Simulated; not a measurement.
# Ga18N17, LDA: a self-consistent calculation at fixed positions

Program: an electronic-structure code (development build), plane waves with its own PAW datasets. The cell is a crystal's, with a point defect. It was generated, and needn't be a real material.

## Input

Lengths are in Å, energies in eV and positions fractional. Keys for the starting density, mixing and convergence are left out.

```yaml
crystal:
  lattice:
    - [9.70747635, 0.0, 0.0]
    - [-4.85373818, 8.40692113, 0.0]
    - [0.0, 0.0, 5.2258581]
  atoms:
    - { symbol: Ga, position: [0.111111111, 0.888888889, 0.0] }
    - { symbol: Ga, position: [0.111111111, 0.222222222, 0.0] }
    - { symbol: Ga, position: [0.107753502, 0.553876751, 0.998171782], spin: 0.25 }
    - { symbol: Ga, position: [0.444444444, 0.888888889, 0.0] }
    - { symbol: Ga, position: [0.444444444, 0.222222222, 0.0] }
    - { symbol: Ga, position: [0.444444444, 0.555555556, 0.0] }
    - { symbol: Ga, position: [0.777777778, 0.888888889, 0.0] }
    - { symbol: Ga, position: [0.779456582, 0.225579832, 0.998171782], spin: 0.25 }
    - { symbol: Ga, position: [0.779456582, 0.553876751, 0.998171782], spin: 0.25 }
    - { symbol: Ga, position: [0.222222222, 0.777777778, 0.5] }
    - { symbol: Ga, position: [0.222222222, 0.111111111, 0.5] }
    - { symbol: Ga, position: [0.222222222, 0.444444444, 0.5] }
    - { symbol: Ga, position: [0.555555556, 0.777777778, 0.5] }
    - { symbol: Ga, position: [0.555555556, 0.111111111, 0.5] }
    - { symbol: Ga, position: [0.555555556, 0.444444444, 0.5] }
    - { symbol: Ga, position: [0.888888889, 0.777777778, 0.5] }
    - { symbol: Ga, position: [0.888888889, 0.111111111, 0.5] }
    - { symbol: Ga, position: [0.888888889, 0.444444444, 0.50570245], spin: 0.25 }
    - { symbol: "N", position: [0.111111111, 0.888888889, 0.379] }
    - { symbol: "N", position: [0.111111111, 0.222222222, 0.379] }
    - { symbol: "N", position: [0.111111111, 0.555555556, 0.379] }
    - { symbol: "N", position: [0.444444444, 0.888888889, 0.379] }
    - { symbol: "N", position: [0.444444444, 0.222222222, 0.379] }
    - { symbol: "N", position: [0.444444444, 0.555555556, 0.379] }
    - { symbol: "N", position: [0.777777778, 0.888888889, 0.379] }
    - { symbol: "N", position: [0.777777778, 0.222222222, 0.379] }
    - { symbol: "N", position: [0.777777778, 0.555555556, 0.379] }
    - { symbol: "N", position: [0.222222222, 0.777777778, 0.879] }
    - { symbol: "N", position: [0.222222222, 0.111111111, 0.879] }
    - { symbol: "N", position: [0.222222222, 0.444444444, 0.879] }
    - { symbol: "N", position: [0.555555556, 0.777777778, 0.879] }
    - { symbol: "N", position: [0.555555556, 0.111111111, 0.879] }
    - { symbol: "N", position: [0.555555556, 0.444444444, 0.879] }
    - { symbol: "N", position: [0.888888889, 0.777777778, 0.879] }
    - { symbol: "N", position: [0.888888889, 0.111111111, 0.879] }
kpoints:
  mp_grid: { grid: [2, 2, 4], shift: [0.0, 0.0, 0.0] }
magnetization:
  spin_polarized: true
scf:
  occupations: { method: fermi_dirac }
hamiltonian:
  pseudopotentials: { kind: paw }
  xc: lda
basis:
  ecutwfc: 420
```

## Result

- Free energy: -73098.7138 eV per cell, -2088.5347 eV per atom (its zero depends on the PAW datasets)
- Energy extrapolated to zero smearing: -73098.6522 eV per cell
- Valence electrons: 319
- k-points at the start of the run: 6
- Spin: collinear, with every site's spin moment under 0.01 μB

Electrons near each atom are the smooth valence density's integral over a sphere (radii in Å: Ga 1.40, N 1.02). The spheres may overlap, only waves up to 11 Å⁻¹ are summed, and the values aren't ionic charges.

| Atom | Electrons |
|---|---|
| Ga 1 | 12.81 |
| Ga 2 | 12.81 |
| Ga 3 | 12.49 |
| Ga 4 | 12.80 |
| Ga 5 | 12.81 |
| Ga 6 | 12.80 |
| Ga 7 | 12.80 |
| Ga 8 | 12.49 |
| Ga 9 | 12.49 |
| Ga 10 | 12.81 |
| Ga 11 | 12.81 |
| Ga 12 | 12.81 |
| Ga 13 | 12.81 |
| Ga 14 | 12.81 |
| Ga 15 | 12.81 |
| Ga 16 | 12.81 |
| Ga 17 | 12.81 |
| Ga 18 | 12.48 |
| N 19 | 4.93 |
| N 20 | 4.93 |
| N 21 | 4.90 |
| N 22 | 4.93 |
| N 23 | 4.93 |
| N 24 | 4.93 |
| N 25 | 4.93 |
| N 26 | 4.90 |
| N 27 | 4.90 |
| N 28 | 4.91 |
| N 29 | 4.93 |
| N 30 | 4.91 |
| N 31 | 4.93 |
| N 32 | 4.91 |
| N 33 | 4.91 |
| N 34 | 4.91 |
| N 35 | 4.91 |

Long-wave Fourier components of the smooth valence density, as its integral over the cell times exp(-iG·r), in electrons:

| h k l | d, Å | Re | Im |
|---|---|---|---|
| 1 0 0 | 8.407 | -3.24 | -2.93 |
| 0 1 0 | 8.407 | 4.16 | 1.35 |
| 1 -1 0 | 8.407 | 4.16 | 1.35 |
| 0 0 1 | 5.226 | -3.17 | -2.23 |
| 1 1 0 | 4.854 | 1.85 | 3.21 |
| 1 -2 0 | 4.854 | -3.71 | 0.00 |
| 2 -1 0 | 4.854 | 1.85 | 3.21 |
| 1 0 1 | 4.438 | -0.51 | -3.58 |
| 1 0 -1 | 4.438 | -3.37 | -0.03 |
| 0 1 1 | 4.438 | 1.71 | 2.91 |
| 0 1 -1 | 4.438 | 3.35 | -1.35 |
| 1 -1 1 | 4.438 | 1.71 | 2.91 |
| 1 -1 -1 | 4.438 | 3.35 | -1.35 |
| 2 0 0 | 4.204 | -0.07 | -3.58 |

This state isn't known to be the ground state.
